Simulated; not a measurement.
# Br4S4, HSE06: a self-consistent calculation at fixed positions

Program: an electronic-structure code (development build), plane waves with its own PAW datasets. The cell is a known structure type with other elements put in, then strained and with its atoms displaced. It was generated, and needn't be a real material.

## Input

Lengths are in Å, energies in eV and positions fractional. Keys for the starting density, mixing and convergence are left out.

```yaml
crystal:
  lattice:
    - [-13.81036, 0.029045, 0.121043]
    - [-0.015877, -3.276495, 2.545335]
    - [-0.029799, 3.237199, 2.495418]
  atoms:
    - { symbol: Br, position: [0.830337, 0.908196, 0.090739] }
    - { symbol: Br, position: [0.181293, 0.042862, 0.962888] }
    - { symbol: Br, position: [0.674916, 0.389283, 0.5609] }
    - { symbol: Br, position: [0.333842, 0.543506, 0.436798] }
    - { symbol: S, position: [0.941782, 0.135944, 0.456968] }
    - { symbol: S, position: [0.048012, 0.43497, 0.111073] }
    - { symbol: S, position: [0.540505, 0.677151, 0.012678] }
    - { symbol: S, position: [0.442507, 0.966709, 0.709417] }
kpoints:
  mp_grid: { grid: [1, 3, 3], shift: [0, 0, 0] }
magnetization:
  spin_polarized: false
scf:
  occupations: { method: cold, width: 0.0325 }
hamiltonian:
  pseudopotentials: { kind: paw }
  xc: hse06
basis:
  ecutwfc: 420
```

## Result

The hybrid ran on the mesh above. Its free energy and density were then corrected to a 2×5×5 mesh, by adding the change that a PBE run showed between the two meshes.

- Free energy: -14746.4668 eV per cell, -1843.3083 eV per atom (its zero depends on the PAW datasets)
- Valence electrons: 52
- k-points at the start of the run: 5
- Spin: not polarised

Electrons near each atom are the smooth valence density's integral over a sphere (radii in Å: Br 1.40, S 1.32). The spheres may overlap, only waves up to 11 Å⁻¹ are summed, and the values aren't ionic charges.

| Atom | Electrons |
|---|---|
| Br 1 | 6.06 |
| Br 2 | 5.93 |
| Br 3 | 5.87 |
| Br 4 | 5.96 |
| S 5 | 5.05 |
| S 6 | 4.90 |
| S 7 | 4.87 |
| S 8 | 4.97 |

Long-wave Fourier components of the smooth valence density, as its integral over the cell times exp(-iG·r), in electrons:

| h k l | d, Å | Re | Im |
|---|---|---|---|
| 1 0 0 | 13.809 | -0.46 | -0.27 |
| 2 0 0 | 6.904 | 2.78 | 2.15 |
| 3 0 0 | 4.603 | -0.29 | -0.11 |
| 0 1 0 | 4.016 | 1.24 | -0.60 |
| 0 0 1 | 3.956 | 1.65 | -1.40 |
| 1 1 0 | 3.868 | 4.33 | -5.96 |
| 1 -1 0 | 3.845 | 3.50 | 6.30 |
| 1 0 1 | 3.820 | 4.47 | -7.81 |
| 1 0 -1 | 3.787 | 2.57 | 4.73 |
| 2 1 0 | 3.489 | -3.33 | 5.13 |
| 2 0 1 | 3.458 | 3.27 | -5.20 |
| 2 -1 0 | 3.454 | 2.86 | 3.87 |
| 4 0 0 | 3.452 | -1.64 | 1.31 |
| 2 0 -1 | 3.408 | -0.17 | -5.34 |

This state isn't known to be the ground state.
